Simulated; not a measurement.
# Y2Ni4, r2SCAN: a self-consistent calculation at fixed positions

Program: an electronic-structure code (development build), plane waves with its own PAW datasets. The cell is a known structure type with other elements put in, at an estimated volume. It was generated, and needn't be a real material.

## Input

Lengths are in Å, energies in eV and positions fractional. Keys for the starting density, mixing and convergence are left out.

```yaml
crystal:
  lattice:
    - [0.0, 3.687569, 3.687569]
    - [3.687569, 0.0, 3.687569]
    - [3.687569, 3.687569, 0.0]
  atoms:
    - { symbol: "Y", position: [0.0, 0.0, 0.0] }
    - { symbol: "Y", position: [0.25, 0.25, 0.25] }
    - { symbol: Ni, position: [0.625, 0.625, 0.625] }
    - { symbol: Ni, position: [0.125, 0.625, 0.625] }
    - { symbol: Ni, position: [0.625, 0.625, 0.125] }
    - { symbol: Ni, position: [0.625, 0.125, 0.625] }
kpoints:
  mp_grid: { grid: [4, 4, 4], shift: [0.0, 0.0, 0.0] }
magnetization:
  spin_polarized: false
scf:
  occupations: { method: fermi_dirac }
  lower_state_search: "off"
hamiltonian:
  pseudopotentials: { kind: paw }
  xc: r2scan
basis:
  ecutwfc: 500
```

## Result

- Free energy: -31102.5644 eV per cell, -5183.7607 eV per atom (its zero depends on the PAW datasets)
- Energy extrapolated to zero smearing: -31102.4977 eV per cell
- Valence electrons: 94
- k-points at the start of the run: 8
- Spin: not polarised

Electrons near each atom are the smooth valence density's integral over a sphere (radii in Å: Y 1.40, Ni 1.38). The spheres may overlap, only waves up to 11 Å⁻¹ are summed, and the values aren't ionic charges.

| Atom | Electrons |
|---|---|
| Y 1 | 8.95 |
| Y 2 | 8.95 |
| Ni 3 | 17.58 |
| Ni 4 | 17.58 |
| Ni 5 | 17.58 |
| Ni 6 | 17.58 |

Long-wave Fourier components of the smooth valence density, as its integral over the cell times exp(-iG·r), in electrons:

| h k l | d, Å | Re | Im |
|---|---|---|---|
| 0 0 1 | 4.258 | -14.8 | 14.8 |
| 0 1 0 | 4.258 | -14.8 | 14.8 |
| 1 0 0 | 4.258 | -14.8 | 14.8 |
| 1 1 1 | 4.258 | -14.8 | -14.8 |
| 0 1 -1 | 2.607 | 8.70 | 0.00 |
| 1 0 -1 | 2.607 | 8.70 | 0.00 |
| 1 1 2 | 2.607 | 8.70 | 0.00 |
| 1 2 1 | 2.607 | 8.70 | 0.00 |
| 1 -1 0 | 2.607 | 8.70 | 0.00 |
| 2 1 1 | 2.607 | 8.70 | 0.00 |
| 1 1 -1 | 2.224 | 19.6 | -19.6 |
| 1 2 0 | 2.224 | 19.6 | 19.6 |
| 1 2 2 | 2.224 | 19.6 | -19.6 |
| 2 1 0 | 2.224 | 19.6 | 19.6 |

This state isn't known to be the ground state.
